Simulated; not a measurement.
# Ag3BO3, r2SCAN: a self-consistent calculation at fixed positions

Program: an electronic-structure code (development build), plane waves with its own PAW datasets. The cell is strained, with displaced atoms. It was generated, and needn't be a real material.

## Input

Lengths are in Å, energies in eV and positions fractional. Keys for the starting density, mixing and convergence are left out.

```yaml
crystal:
  lattice:
    - [4.961318, 2.774207, 1.141155]
    - [-4.946375, 2.748664, 1.140296]
    - [-0.014649, -5.515179, 1.121273]
  atoms:
    - { symbol: Ag, position: [0.491814, 0.491363, 0.997528] }
    - { symbol: Ag, position: [0.012663, 0.530425, 0.515583] }
    - { symbol: Ag, position: [0.500958, 0.001451, 0.48624] }
    - { symbol: B, position: [0.007634, 0.994756, 0.998951] }
    - { symbol: O, position: [0.88131, 0.142034, 0.001078] }
    - { symbol: O, position: [0.985943, 0.844147, 0.137256] }
    - { symbol: O, position: [0.118295, 0.993556, 0.843237] }
kpoints:
  mp_grid: { grid: [6, 6, 6], shift: [0.5, 0.0, 0.0] }
magnetization:
  spin_polarized: false
scf:
  occupations: { method: fermi_dirac }
  lower_state_search: "off"
hamiltonian:
  pseudopotentials: { kind: paw }
  xc: r2scan
basis:
  ecutwfc: 500
```

## Result

- Free energy: -24672.6004 eV per cell, -3524.6572 eV per atom (its zero depends on the PAW datasets)
- Energy extrapolated to zero smearing: -24672.5938 eV per cell
- Valence electrons: 78
- k-points at the start of the run: 108
- Spin: not polarised

Electrons near each atom are the smooth valence density's integral over a sphere (radii in Å: Ag 1.40, B 1.15, O 0.95). The spheres may overlap, only waves up to 11 Å⁻¹ are summed, and the values aren't ionic charges.

| Atom | Electrons |
|---|---|
| Ag 1 | 18.16 |
| Ag 2 | 18.05 |
| Ag 3 | 18.03 |
| B 4 | 5.77 |
| O 5 | 5.87 |
| O 6 | 5.88 |
| O 7 | 6.00 |

Long-wave Fourier components of the smooth valence density, as its integral over the cell times exp(-iG·r), in electrons:

| h k l | d, Å | Re | Im |
|---|---|---|---|
| 1 -1 0 | 4.954 | -7.06 | -4.64 |
| 1 0 -1 | 4.831 | -7.75 | 0.31 |
| 0 1 -1 | 4.810 | -8.79 | -3.87 |
| 1 0 0 | 3.163 | -0.39 | -1.26 |
| 0 1 0 | 3.160 | -1.41 | 2.13 |
| 0 0 1 | 3.142 | -1.45 | 0.67 |
| 2 -1 -1 | 2.840 | -13.5 | 2.81 |
| 1 -2 1 | 2.827 | -14.1 | 0.63 |
| 1 1 -2 | 2.759 | -14.2 | 2.92 |
| 1 -1 -1 | 2.655 | 38.2 | 1.10 |
| 1 -1 1 | 2.651 | 38.4 | 2.17 |
| 1 1 -1 | 2.634 | 37.1 | -2.90 |
| 2 -2 0 | 2.477 | 28.3 | -5.93 |
| 2 0 -2 | 2.416 | 27.5 | 7.69 |

This state isn't known to be the ground state.
